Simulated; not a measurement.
# Lu8S16Mg4, r2SCAN: a self-consistent calculation at fixed positions

Program: an electronic-structure code (development build), plane waves with its own PAW datasets. The cell is strained, with displaced atoms. It was generated, and needn't be a real material.

## Input

Lengths are in Å, energies in eV and positions fractional. Keys for the starting density, mixing and convergence are left out.

```yaml
crystal:
  lattice:
    - [-5.3306, 0.000125, 5.325093]
    - [5.343689, 0.004341, 5.338182]
    - [0.004216, 10.65672, 0.004466]
  atoms:
    - { symbol: Lu, position: [0.001419, 0.254171, 0.656933] }
    - { symbol: Lu, position: [0.489636, 0.760562, 0.099841] }
    - { symbol: Lu, position: [0.2236, 0.504951, 0.890427] }
    - { symbol: Lu, position: [0.796116, 0.007935, 0.365727] }
    - { symbol: Lu, position: [0.243275, 0.996045, 0.368669] }
    - { symbol: Lu, position: [0.743351, 0.544528, 0.857059] }
    - { symbol: Lu, position: [0.006407, 0.742647, 0.611967] }
    - { symbol: Lu, position: [0.484773, 0.234307, 0.116134] }
    - { symbol: S, position: [0.004388, 0.755683, 0.388444] }
    - { symbol: S, position: [0.480674, 0.244429, 0.881335] }
    - { symbol: S, position: [0.230066, 0.985869, 0.118596] }
    - { symbol: S, position: [0.726272, 0.508181, 0.618975] }
    - { symbol: S, position: [0.254178, 0.496332, 0.128576] }
    - { symbol: S, position: [0.747263, 0.000109, 0.615725] }
    - { symbol: S, position: [0.994527, 0.248328, 0.866624] }
    - { symbol: S, position: [0.530364, 0.717138, 0.382259] }
    - { symbol: S, position: [0.271605, 0.017265, 0.634416] }
    - { symbol: S, position: [0.768615, 0.473366, 0.132899] }
    - { symbol: S, position: [0.006803, 0.743998, 0.879391] }
    - { symbol: S, position: [0.494285, 0.249834, 0.361869] }
    - { symbol: S, position: [0.97868, 0.254369, 0.375313] }
    - { symbol: S, position: [0.485765, 0.751719, 0.860025] }
    - { symbol: S, position: [0.253106, 0.448407, 0.606208] }
    - { symbol: S, position: [0.751068, 0.001225, 0.133931] }
    - { symbol: Mg, position: [0.999619, 0.990054, 0.988057] }
    - { symbol: Mg, position: [0.466687, 0.500252, 0.497717] }
    - { symbol: Mg, position: [0.994388, 0.48771, 0.252819] }
    - { symbol: Mg, position: [0.515914, 0.003165, 0.770437] }
kpoints:
  mp_grid: { grid: [3, 3, 2], shift: [0.5, 0.5, 0.0] }
magnetization:
  spin_polarized: false
scf:
  occupations: { method: fermi_dirac }
  lower_state_search: "off"
hamiltonian:
  pseudopotentials: { kind: paw }
  xc: r2scan
basis:
  ecutwfc: 500
```

## Result

- Free energy: -140198.5671 eV per cell, -5007.0917 eV per atom (its zero depends on the PAW datasets)
- Energy extrapolated to zero smearing: -140198.5670 eV per cell
- Valence electrons: 336
- k-points at the start of the run: 10
- Spin: not polarised

Electrons near each atom are the smooth valence density's integral over a sphere (radii in Å: Lu 1.40, S 1.32, Mg 1.40). The spheres may overlap, only waves up to 11 Å⁻¹ are summed, and the values aren't ionic charges.

| Atom | Electrons |
|---|---|
| Lu 1 | 23.14 |
| Lu 2 | 22.83 |
| Lu 3 | 22.96 |
| Lu 4 | 23.12 |
| Lu 5 | 22.80 |
| Lu 6 | 22.92 |
| Lu 7 | 22.87 |
| Lu 8 | 22.94 |
| S 9 | 5.68 |
| S 10 | 5.55 |
| S 11 | 5.57 |
| S 12 | 5.47 |
| S 13 | 5.54 |
| S 14 | 5.45 |
| S 15 | 5.69 |
| S 16 | 5.43 |
| S 17 | 5.42 |
| S 18 | 5.44 |
| S 19 | 5.66 |
| S 20 | 5.46 |
| S 21 | 5.62 |
| S 22 | 5.66 |
| S 23 | 5.60 |
| S 24 | 5.54 |
| Mg 25 | 9.47 |
| Mg 26 | 9.90 |
| Mg 27 | 9.54 |
| Mg 28 | 9.60 |

Long-wave Fourier components of the smooth valence density, as its integral over the cell times exp(-iG·r), in electrons:

| h k l | d, Å | Re | Im |
|---|---|---|---|
| 0 0 1 | 10.657 | 6.36 | 3.84 |
| 0 1 0 | 7.553 | 2.33 | 3.35 |
| 1 0 0 | 7.535 | 10.2 | -5.79 |
| 0 1 1 | 6.166 | -40.2 | -45.0 |
| 0 1 -1 | 6.159 | -32.3 | 49.4 |
| 1 0 1 | 6.152 | -52.0 | 34.2 |
| 1 0 -1 | 6.152 | -44.8 | -43.1 |
| 1 -1 0 | 5.337 | 4.97 | 1.91 |
| 1 1 0 | 5.332 | -4.80 | 1.16 |
| 0 0 2 | 5.328 | -0.16 | 5.86 |
| 1 -1 -1 | 4.774 | -4.06 | 5.97 |
| 1 -1 1 | 4.771 | -11.3 | 6.33 |
| 1 1 1 | 4.770 | -5.15 | -14.6 |
| 1 1 -1 | 4.767 | -19.7 | 9.59 |

This state isn't known to be the ground state.
